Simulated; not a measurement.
# Se8P2Hg6, LDA: a self-consistent calculation at fixed positions

Program: an electronic-structure code (development build), plane waves with its own PAW datasets. The cell is a known structure type with other elements put in, then strained and with its atoms displaced. It was generated, and needn't be a real material.

## Input

Lengths are in Å, energies in eV and positions fractional. Keys for the starting density, mixing and convergence are left out.

```yaml
crystal:
  lattice:
    - [7.716095, -0.037509, 0.115254]
    - [-0.032489, 6.600513, 0.030338]
    - [0.095617, 0.029058, 6.463586]
  atoms:
    - { symbol: Se, position: [0.508145, 0.359517, 0.107813] }
    - { symbol: Se, position: [0.049322, 0.616556, 0.617013] }
    - { symbol: Se, position: [0.246495, 0.138945, 0.640082] }
    - { symbol: Se, position: [0.23981, 0.876691, 0.154625] }
    - { symbol: Se, position: [0.760231, 0.14089, 0.653587] }
    - { symbol: Se, position: [0.724458, 0.8694, 0.167584] }
    - { symbol: P, position: [0.494432, 0.673705, 0.967067] }
    - { symbol: P, position: [0.998954, 0.330538, 0.49606] }
    - { symbol: Hg, position: [0.507829, 0.367129, 0.483514] }
    - { symbol: Hg, position: [0.018349, 0.66214, 0.993123] }
    - { symbol: Se, position: [0.485341, 0.70388, 0.661737] }
    - { symbol: Se, position: [0.977195, 0.30097, 0.171355] }
    - { symbol: Hg, position: [0.250001, 0.148962, 0.017935] }
    - { symbol: Hg, position: [0.240862, 0.842267, 0.512896] }
    - { symbol: Hg, position: [0.750933, 0.180688, 0.969762] }
    - { symbol: Hg, position: [0.747237, 0.856153, 0.507007] }
kpoints:
  mp_grid: { grid: [3, 3, 3], shift: [0.0, 0.5, 0.0] }
magnetization:
  spin_polarized: false
scf:
  occupations: { method: fermi_dirac }
  lower_state_search: "off"
hamiltonian:
  pseudopotentials: { kind: paw }
  xc: lda
basis:
  ecutwfc: 420
```

## Result

- Free energy: -125634.8374 eV per cell, -7852.1773 eV per atom (its zero depends on the PAW datasets)
- Energy extrapolated to zero smearing: -125634.7284 eV per cell
- Valence electrons: 258
- k-points at the start of the run: 14
- Spin: not polarised

Electrons near each atom are the smooth valence density's integral over a sphere (radii in Å: Se 1.40, P 1.39, Hg 1.40). The spheres may overlap, only waves up to 11 Å⁻¹ are summed, and the values aren't ionic charges.

| Atom | Electrons |
|---|---|
| Se 1 | 15.49 |
| Se 2 | 15.79 |
| Se 3 | 15.68 |
| Se 4 | 16.24 |
| Se 5 | 16.31 |
| Se 6 | 15.51 |
| P 7 | 5.04 |
| P 8 | 5.10 |
| Hg 9 | 18.79 |
| Hg 10 | 18.75 |
| Se 11 | 15.80 |
| Se 12 | 15.55 |
| Hg 13 | 19.40 |
| Hg 14 | 19.59 |
| Hg 15 | 19.44 |
| Hg 16 | 19.31 |

Long-wave Fourier components of the smooth valence density, as its integral over the cell times exp(-iG·r), in electrons:

| h k l | d, Å | Re | Im |
|---|---|---|---|
| 1 0 0 | 7.713 | -0.18 | -4.49 |
| 0 1 0 | 6.600 | 24.0 | -2.49 |
| 0 0 1 | 6.461 | -2.64 | 1.88 |
| 1 -1 0 | 5.040 | -9.65 | -11.8 |
| 1 0 1 | 5.027 | 19.3 | -0.34 |
| 1 1 0 | 4.990 | 12.2 | 12.9 |
| 1 0 -1 | 4.882 | 15.9 | 4.35 |
| 0 1 1 | 4.639 | -4.38 | -28.1 |
| 0 1 -1 | 4.596 | 4.84 | -25.4 |
| 1 1 1 | 4.001 | -9.85 | 0.26 |
| 1 -1 1 | 3.998 | -15.5 | -19.7 |
| 1 -1 -1 | 3.950 | -1.98 | 1.95 |
| 1 1 -1 | 3.900 | -1.82 | -4.18 |
| 2 0 0 | 3.857 | -26.8 | -13.8 |

This state isn't known to be the ground state.
